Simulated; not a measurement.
# Cd8S8Se, a composed functional: a self-consistent calculation at fixed positions

Program: an electronic-structure code (development build), plane waves with its own PAW datasets. The cell is a crystal's, with a point defect. It was generated, and needn't be a real material.

## Input

Lengths are in Å, energies in eV and positions fractional. Keys for the starting density, mixing and convergence are left out.

```yaml
crystal:
  lattice:
    - [4.32822, 7.45784, 0.025745]
    - [-4.215253, 7.392618, 0.008416]
    - [0.014142, 0.016096, 7.055115]
  atoms:
    - { symbol: Cd, position: [0.155605, 0.183916, 0.997321] }
    - { symbol: Cd, position: [0.167316, 0.662113, 0.993289] }
    - { symbol: Cd, position: [0.674729, 0.15694, 0.002349] }
    - { symbol: Cd, position: [0.651644, 0.680583, 0.994672] }
    - { symbol: Cd, position: [0.313361, 0.348446, 0.50828] }
    - { symbol: Cd, position: [0.359366, 0.801749, 0.498711] }
    - { symbol: Cd, position: [0.830248, 0.332552, 0.488004] }
    - { symbol: Cd, position: [0.813855, 0.858055, 0.491658] }
    - { symbol: S, position: [0.159834, 0.187828, 0.395576] }
    - { symbol: S, position: [0.178988, 0.649217, 0.403038] }
    - { symbol: S, position: [0.65195, 0.161118, 0.387344] }
    - { symbol: S, position: [0.677721, 0.658264, 0.396371] }
    - { symbol: S, position: [0.321261, 0.344385, 0.904254] }
    - { symbol: S, position: [0.330089, 0.807832, 0.875402] }
    - { symbol: S, position: [0.832646, 0.342133, 0.883997] }
    - { symbol: S, position: [0.838834, 0.812364, 0.889897] }
    - { symbol: Se, position: [0.984609, 0.520574, 0.204192] }
kpoints:
  mp_grid: { grid: [3, 3, 3], shift: [0.0, 0.5, 0.5] }
magnetization:
  spin_polarized: false
scf:
  occupations: { method: fermi_dirac, width: 0.0452 }
  lower_state_search: "off"
hamiltonian:
  pseudopotentials: { kind: paw }
  xc: { exchange: r2scan, correlation: pbe }
basis:
  ecutwfc: 500
```

## Result

- Free energy: -78875.0877 eV per cell, -4639.7110 eV per atom (its zero depends on the PAW datasets)
- Energy extrapolated to zero smearing: -78875.0599 eV per cell
- Valence electrons: 224
- k-points at the start of the run: 14
- Spin: not polarised

Electrons near each atom are the smooth valence density's integral over a sphere (radii in Å: Cd 1.40, S 1.32, Se 1.40). The spheres may overlap, only waves up to 11 Å⁻¹ are summed, and the values aren't ionic charges.

| Atom | Electrons |
|---|---|
| Cd 1 | 18.59 |
| Cd 2 | 18.75 |
| Cd 3 | 18.53 |
| Cd 4 | 18.64 |
| Cd 5 | 18.75 |
| Cd 6 | 18.65 |
| Cd 7 | 18.62 |
| Cd 8 | 18.65 |
| S 9 | 5.31 |
| S 10 | 5.39 |
| S 11 | 5.38 |
| S 12 | 5.39 |
| S 13 | 5.37 |
| S 14 | 5.34 |
| S 15 | 5.31 |
| S 16 | 5.33 |
| Se 17 | 14.98 |

Long-wave Fourier components of the smooth valence density, as its integral over the cell times exp(-iG·r), in electrons:

| h k l | d, Å | Re | Im |
|---|---|---|---|
| 1 0 0 | 7.454 | 12.8 | 2.89 |
| 1 1 0 | 7.425 | -16.1 | 2.50 |
| 0 1 0 | 7.356 | -20.2 | 3.19 |
| 0 0 1 | 7.055 | 3.70 | -13.5 |
| 1 0 1 | 5.139 | 12.0 | -14.4 |
| 1 1 1 | 5.126 | -4.73 | 13.7 |
| 1 0 -1 | 5.109 | 2.49 | 12.3 |
| 1 1 -1 | 5.103 | -5.88 | -13.0 |
| 0 1 -1 | 5.095 | -1.53 | -11.2 |
| 0 1 1 | 5.089 | -2.75 | 11.9 |
| 2 1 0 | 4.311 | -13.1 | 2.89 |
| 1 -1 0 | 4.271 | -13.3 | 19.5 |
| 1 2 0 | 4.255 | 12.7 | 6.25 |
| 2 0 0 | 3.727 | -62.2 | -1.94 |

This state isn't known to be the ground state.
